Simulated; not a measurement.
# Os2P4, PBE0: a self-consistent calculation at fixed positions

Program: an electronic-structure code (development build), plane waves with its own PAW datasets. The cell is strained, with displaced atoms. It was generated, and needn't be a real material.

## Input

Lengths are in Å, energies in eV and positions fractional. Keys for the starting density, mixing and convergence are left out.

```yaml
crystal:
  lattice:
    - [4.950832, 0.121212, -0.008029]
    - [0.140244, 5.784079, -0.110642]
    - [-0.004593, -0.054706, 2.91519]
  atoms:
    - { symbol: Os, position: [0.01117, 0.96838, 0.993909] }
    - { symbol: Os, position: [0.486821, 0.507692, 0.50739] }
    - { symbol: P, position: [0.207159, 0.404365, 0.066807] }
    - { symbol: P, position: [0.868663, 0.641219, 0.023072] }
    - { symbol: P, position: [0.641649, 0.153688, 0.421836] }
    - { symbol: P, position: [0.350349, 0.904151, 0.495963] }
kpoints:
  mp_grid: { grid: [2, 2, 4], shift: [0, 0, 0] }
magnetization:
  spin_polarized: false
scf:
  occupations: { method: fermi_dirac, width: 0.0424 }
hamiltonian:
  pseudopotentials: { kind: paw }
  xc: pbe0
basis:
  ecutwfc: 420
```

## Result

The hybrid ran on the mesh above. Its free energy and density were then corrected to a 4×3×6 mesh, by adding the change that a PBE run showed between the two meshes.

- Free energy: -25792.0315 eV per cell, -4298.6719 eV per atom (its zero depends on the PAW datasets)
- Valence electrons: 52
- k-points at the start of the run: 12
- Spin: not polarised

Electrons near each atom are the smooth valence density's integral over a sphere (radii in Å: Os 1.40, P 1.39). The spheres may overlap, only waves up to 11 Å⁻¹ are summed, and the values aren't ionic charges.

| Atom | Electrons |
|---|---|
| Os 1 | 15.59 |
| Os 2 | 15.89 |
| P 3 | 5.95 |
| P 4 | 5.47 |
| P 5 | 5.27 |
| P 6 | 5.55 |

Long-wave Fourier components of the smooth valence density, as the integral over the cell of the density times exp(-iG·r), in electrons:

| h k l | d, Å | Re | Im |
|---|---|---|---|
| 0 1 0 | 5.776 | -0.51 | 3.19 |
| 1 0 0 | 4.946 | -0.88 | -2.95 |
| 1 1 0 | 3.851 | 18.3 | 3.65 |
| 1 -1 0 | 3.670 | 17.6 | -2.57 |
| 0 0 1 | 2.914 | 0.03 | -1.02 |
| 0 2 0 | 2.888 | 16.9 | 2.71 |
| 0 1 -1 | 2.642 | 12.9 | 1.63 |
| 0 1 1 | 2.563 | 11.3 | 1.79 |
| 1 2 0 | 2.549 | 2.86 | 0.82 |
| 1 0 -1 | 2.513 | 17.1 | 0.01 |
| 1 0 1 | 2.509 | 17.3 | 0.14 |
| 2 0 0 | 2.473 | 12.7 | 0.70 |
| 1 -2 0 | 2.443 | -3.67 | -5.13 |
| 1 1 -1 | 2.354 | -2.26 | 0.55 |

This state isn't known to be the ground state.
